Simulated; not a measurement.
# CMoFe2, PBE: a self-consistent calculation at fixed positions

Program: an electronic-structure code (development build), plane waves with its own PAW datasets. The cell is a known structure type with other elements put in, then strained and with its atoms displaced. It was generated, and needn't be a real material.

## Input

Lengths are in Å, energies in eV and positions fractional. Keys for the starting density, mixing and convergence are left out.

```yaml
crystal:
  lattice:
    - [-0.029522, 2.925251, 2.797998]
    - [2.668871, 0.115101, 2.653374]
    - [2.724761, 2.836518, 0.059211]
  atoms:
    - { symbol: C, position: [0.004547, 0.018639, 0.00174] }
    - { symbol: Mo, position: [0.450023, 0.541291, 0.505698] }
    - { symbol: Fe, position: [0.234985, 0.281545, 0.249229] }
    - { symbol: Fe, position: [0.741436, 0.754366, 0.788116] }
kpoints:
  mp_grid: { grid: [6, 6, 6], shift: [0.0, 0.5, 0.0] }
magnetization:
  spin_polarized: false
scf:
  occupations: { method: fermi_dirac }
  lower_state_search: "off"
hamiltonian:
  pseudopotentials: { kind: paw }
  xc: pbe
basis:
  ecutwfc: 420
```

## Result

- Free energy: -14163.2857 eV per cell, -3540.8214 eV per atom (its zero depends on the PAW datasets)
- Energy extrapolated to zero smearing: -14163.1960 eV per cell
- Valence electrons: 50
- k-points at the start of the run: 108
- Spin: not polarised

Electrons near each atom are the smooth valence density's integral over a sphere (radii in Å: C 1.06, Mo 1.40, Fe 1.40). The spheres may overlap, only waves up to 11 Å⁻¹ are summed, and the values aren't ionic charges.

| Atom | Electrons |
|---|---|
| C 1 | 3.48 |
| Mo 2 | 13.39 |
| Fe 3 | 16.61 |
| Fe 4 | 16.57 |

Long-wave Fourier components of the smooth valence density, as the integral over the cell of the density times exp(-iG·r), in electrons:

| h k l | d, Å | Re | Im |
|---|---|---|---|
| 1 0 0 | 3.266 | -5.06 | -2.64 |
| 1 1 1 | 3.216 | -7.24 | -0.33 |
| 0 0 1 | 3.131 | -2.83 | -0.09 |
| 0 1 0 | 3.044 | -7.28 | 1.98 |
| 1 0 1 | 2.817 | -12.9 | 2.90 |
| 0 1 1 | 2.710 | -12.4 | 2.65 |
| 1 1 0 | 2.690 | -12.6 | 0.93 |
| 2 1 1 | 2.022 | 22.2 | -0.16 |
| 1 1 2 | 1.964 | 20.9 | -4.65 |
| 1 -1 0 | 1.942 | 20.4 | 5.31 |
| 1 0 -1 | 1.941 | 20.8 | 4.49 |
| 1 2 1 | 1.879 | 19.9 | -5.36 |
| 0 1 -1 | 1.877 | 20.0 | -0.85 |
| 2 1 2 | 1.722 | 0.48 | -1.65 |

This state isn't known to be the ground state. Spin polarisation was switched off, and a magnetic state may lie much lower.
